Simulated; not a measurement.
# Ta4P4, PBE: a self-consistent calculation at fixed positions

Program: an electronic-structure code (development build), plane waves with its own PAW datasets. The cell is strained, with displaced atoms. It was generated, and needn't be a real material.

## Input

Lengths are in Å, energies in eV and positions fractional. Keys for the starting density, mixing and convergence are left out.

```yaml
crystal:
  lattice:
    - [0.038834, 6.833471, -0.081661]
    - [3.509506, 0.019417, -0.037148]
    - [1.827992, 1.787905, -5.901704]
  atoms:
    - { symbol: Ta, position: [0.99382, 0.994412, 0.999018] }
    - { symbol: Ta, position: [0.503262, 0.99744, 0.003297] }
    - { symbol: Ta, position: [0.380581, 0.241624, 0.512929] }
    - { symbol: Ta, position: [0.871897, 0.238311, 0.500115] }
    - { symbol: P, position: [0.248962, 0.495822, 0.009039] }
    - { symbol: P, position: [0.75018, 0.49488, 0.00587] }
    - { symbol: P, position: [0.12587, 0.739031, 0.494098] }
    - { symbol: P, position: [0.624311, 0.752102, 0.490774] }
kpoints:
  mp_grid: { grid: [3, 5, 3], shift: [0.0, 0.5, 0.5] }
magnetization:
  spin_polarized: false
scf:
  occupations: { method: fermi_dirac }
  lower_state_search: "off"
hamiltonian:
  pseudopotentials: { kind: paw }
  xc: pbe
basis:
  ecutwfc: 420
```

## Result

- Free energy: -42752.9814 eV per cell, -5344.1227 eV per atom (its zero depends on the PAW datasets)
- Energy extrapolated to zero smearing: -42752.8838 eV per cell
- Valence electrons: 72
- k-points at the start of the run: 23
- Spin: not polarised

Electrons near each atom are the smooth valence density's integral over a sphere (radii in Å: Ta 1.40, P 1.39). The spheres may overlap, only waves up to 11 Å⁻¹ are summed, and the values aren't ionic charges.

| Atom | Electrons |
|---|---|
| Ta 1 | 11.27 |
| Ta 2 | 11.26 |
| Ta 3 | 11.28 |
| Ta 4 | 11.25 |
| P 5 | 4.86 |
| P 6 | 5.00 |
| P 7 | 4.85 |
| P 8 | 5.01 |

Long-wave Fourier components of the smooth valence density, as its integral over the cell times exp(-iG·r), in electrons:

| h k l | d, Å | Re | Im |
|---|---|---|---|
| 1 0 0 | 6.518 | -0.43 | 1.07 |
| 0 0 1 | 5.861 | 0.03 | 0.02 |
| 1 0 1 | 5.205 | 0.96 | -0.06 |
| 1 0 -1 | 3.824 | -0.09 | 0.42 |
| 0 1 1 | 3.381 | 10.4 | 10.8 |
| 0 1 0 | 3.342 | 11.1 | -10.0 |
| 2 0 1 | 3.300 | 9.17 | -9.80 |
| 2 0 0 | 3.259 | 10.4 | 10.4 |
| 1 1 1 | 3.120 | -0.65 | -0.12 |
| 1 -1 0 | 3.077 | -0.31 | 0.25 |
| 1 0 2 | 3.035 | -1.04 | 1.81 |
| 0 0 2 | 2.930 | 32.1 | -1.21 |
| 1 -1 -1 | 2.896 | -0.19 | -0.21 |
| 1 1 0 | 2.880 | 0.22 | 0.96 |

This state isn't known to be the ground state.
